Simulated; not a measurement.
# Mg2Dy4Si4, PBE: a self-consistent calculation at fixed positions

Program: an electronic-structure code (development build), plane waves with its own PAW datasets. The cell is strained, with displaced atoms. It was generated, and needn't be a real material.

## Input

Lengths are in Å, energies in eV and positions fractional. Keys for the starting density, mixing and convergence are left out.

```yaml
crystal:
  lattice:
    - [7.216021, -0.053631, 0.072637]
    - [-0.053631, 7.205718, -0.002488]
    - [0.042642, -0.001461, 4.214496]
  atoms:
    - { symbol: Mg, position: [0.994628, 0.951255, 0.966627] }
    - { symbol: Mg, position: [0.508756, 0.508592, 0.022079] }
    - { symbol: Dy, position: [0.159715, 0.708744, 0.561039] }
    - { symbol: Dy, position: [0.314191, 0.188105, 0.518102] }
    - { symbol: Dy, position: [0.85506, 0.350722, 0.533922] }
    - { symbol: Dy, position: [0.714363, 0.826725, 0.519979] }
    - { symbol: Si, position: [0.373528, 0.846607, 0.051217] }
    - { symbol: Si, position: [0.096457, 0.40101, 0.991051] }
    - { symbol: Si, position: [0.600211, 0.107814, 0.022544] }
    - { symbol: Si, position: [0.91953, 0.62698, 0.039433] }
kpoints:
  mp_grid: { grid: [3, 3, 4], shift: [0.0, 0.5, 0.5] }
magnetization:
  spin_polarized: false
scf:
  occupations: { method: fermi_dirac }
  lower_state_search: "off"
hamiltonian:
  pseudopotentials: { kind: paw }
  xc: pbe
basis:
  ecutwfc: 420
```

## Result

- Free energy: -48801.6302 eV per cell, -4880.1630 eV per atom (its zero depends on the PAW datasets)
- Energy extrapolated to zero smearing: -48800.1173 eV per cell
- Valence electrons: 116
- k-points at the start of the run: 18
- Spin: not polarised

Electrons near each atom are the smooth valence density's integral over a sphere (radii in Å: Mg 1.40, Dy 1.40, Si 1.40). The spheres may overlap, only waves up to 11 Å⁻¹ are summed, and the values aren't ionic charges.

| Atom | Electrons |
|---|---|
| Mg 1 | 9.18 |
| Mg 2 | 8.91 |
| Dy 3 | 18.12 |
| Dy 4 | 17.86 |
| Dy 5 | 17.97 |
| Dy 6 | 17.93 |
| Si 7 | 3.35 |
| Si 8 | 3.67 |
| Si 9 | 3.24 |
| Si 10 | 3.84 |

Long-wave Fourier components of the smooth valence density, as its integral over the cell times exp(-iG·r), in electrons:

| h k l | d, Å | Re | Im |
|---|---|---|---|
| 1 0 0 | 7.214 | 10.4 | 0.15 |
| 0 1 0 | 7.205 | -1.04 | 6.61 |
| 1 -1 0 | 5.136 | 1.75 | -7.73 |
| 1 1 0 | 5.061 | -5.59 | 3.40 |
| 0 0 1 | 4.214 | -35.5 | 12.0 |
| 1 0 1 | 3.671 | -4.76 | 6.45 |
| 0 1 -1 | 3.638 | 1.52 | 1.57 |
| 0 1 1 | 3.637 | -3.69 | 2.77 |
| 2 0 0 | 3.607 | -14.8 | 4.62 |
| 1 0 -1 | 3.607 | -8.55 | -6.97 |
| 0 2 0 | 3.603 | -20.7 | 11.7 |
| 1 -1 1 | 3.281 | 17.7 | -1.64 |
| 1 1 1 | 3.260 | 23.2 | 3.57 |
| 2 -1 0 | 3.245 | -39.1 | 0.02 |

This state isn't known to be the ground state.
